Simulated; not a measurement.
# Pr4S4, PBE: a self-consistent calculation at fixed positions

Program: an electronic-structure code (development build), plane waves with its own PAW datasets. The cell is disordered. It was generated, and needn't be a real material.

## Input

Lengths are in Å, energies in eV and positions fractional. Keys for the starting density, mixing and convergence are left out.

```yaml
crystal:
  lattice:
    - [5.47387, -1.018085, -0.447059]
    - [0.856794, 5.181541, 0.221382]
    - [-0.583152, 0.426079, 6.962132]
  atoms:
    - { symbol: Pr, position: [0.567388, 0.418497, 0.865321] }
    - { symbol: Pr, position: [0.822918, 0.34561, 0.463855] }
    - { symbol: Pr, position: [0.181308, 0.920947, 0.802172] }
    - { symbol: Pr, position: [0.81059, 0.886357, 0.147982] }
    - { symbol: S, position: [0.689661, 0.851218, 0.621542] }
    - { symbol: S, position: [0.059496, 0.412501, 0.854185] }
    - { symbol: S, position: [0.399172, 0.544753, 0.207454] }
    - { symbol: S, position: [0.204575, 0.712153, 0.445524] }
kpoints:
  mp_grid: { grid: [3, 4, 3], shift: [0.5, 0.5, 0.5] }
magnetization:
  spin_polarized: false
scf:
  occupations: { method: fermi_dirac }
  lower_state_search: "off"
hamiltonian:
  pseudopotentials: { kind: paw }
  xc: pbe
basis:
  ecutwfc: 420
```

## Result

- Free energy: -31352.1268 eV per cell, -3919.0159 eV per atom (its zero depends on the PAW datasets)
- Energy extrapolated to zero smearing: -31351.3127 eV per cell
- Valence electrons: 76
- k-points at the start of the run: 18
- Spin: not polarised

Electrons near each atom are the smooth valence density's integral over a sphere (radii in Å: Pr 1.40, S 1.32). The spheres may overlap, only waves up to 11 Å⁻¹ are summed, and the values aren't ionic charges.

| Atom | Electrons |
|---|---|
| Pr 1 | 10.58 |
| Pr 2 | 10.50 |
| Pr 3 | 10.56 |
| Pr 4 | 10.50 |
| S 5 | 5.31 |
| S 6 | 5.47 |
| S 7 | 5.31 |
| S 8 | 5.35 |

Long-wave Fourier components of the smooth valence density, as its integral over the cell times exp(-iG·r), in electrons:

| h k l | d, Å | Re | Im |
|---|---|---|---|
| 0 0 1 | 6.869 | 2.49 | 8.20 |
| 1 0 0 | 5.502 | 3.29 | 8.33 |
| 0 1 0 | 5.236 | -4.98 | 5.39 |
| 1 0 -1 | 4.705 | -12.5 | -2.71 |
| 0 1 1 | 4.348 | 5.72 | 1.90 |
| 0 1 -1 | 4.002 | -2.07 | 0.65 |
| 1 0 1 | 3.975 | 2.87 | -3.88 |
| 1 -1 0 | 3.809 | 1.48 | -2.40 |
| 1 1 0 | 3.777 | 13.8 | 0.08 |
| 1 -1 -1 | 3.620 | 2.98 | -0.57 |
| 0 0 2 | 3.435 | -3.04 | 7.55 |
| 1 1 -1 | 3.391 | -8.32 | 3.71 |
| 1 1 1 | 3.235 | 8.04 | 8.26 |
| 1 0 -2 | 3.167 | -6.33 | 6.57 |

This state isn't known to be the ground state.
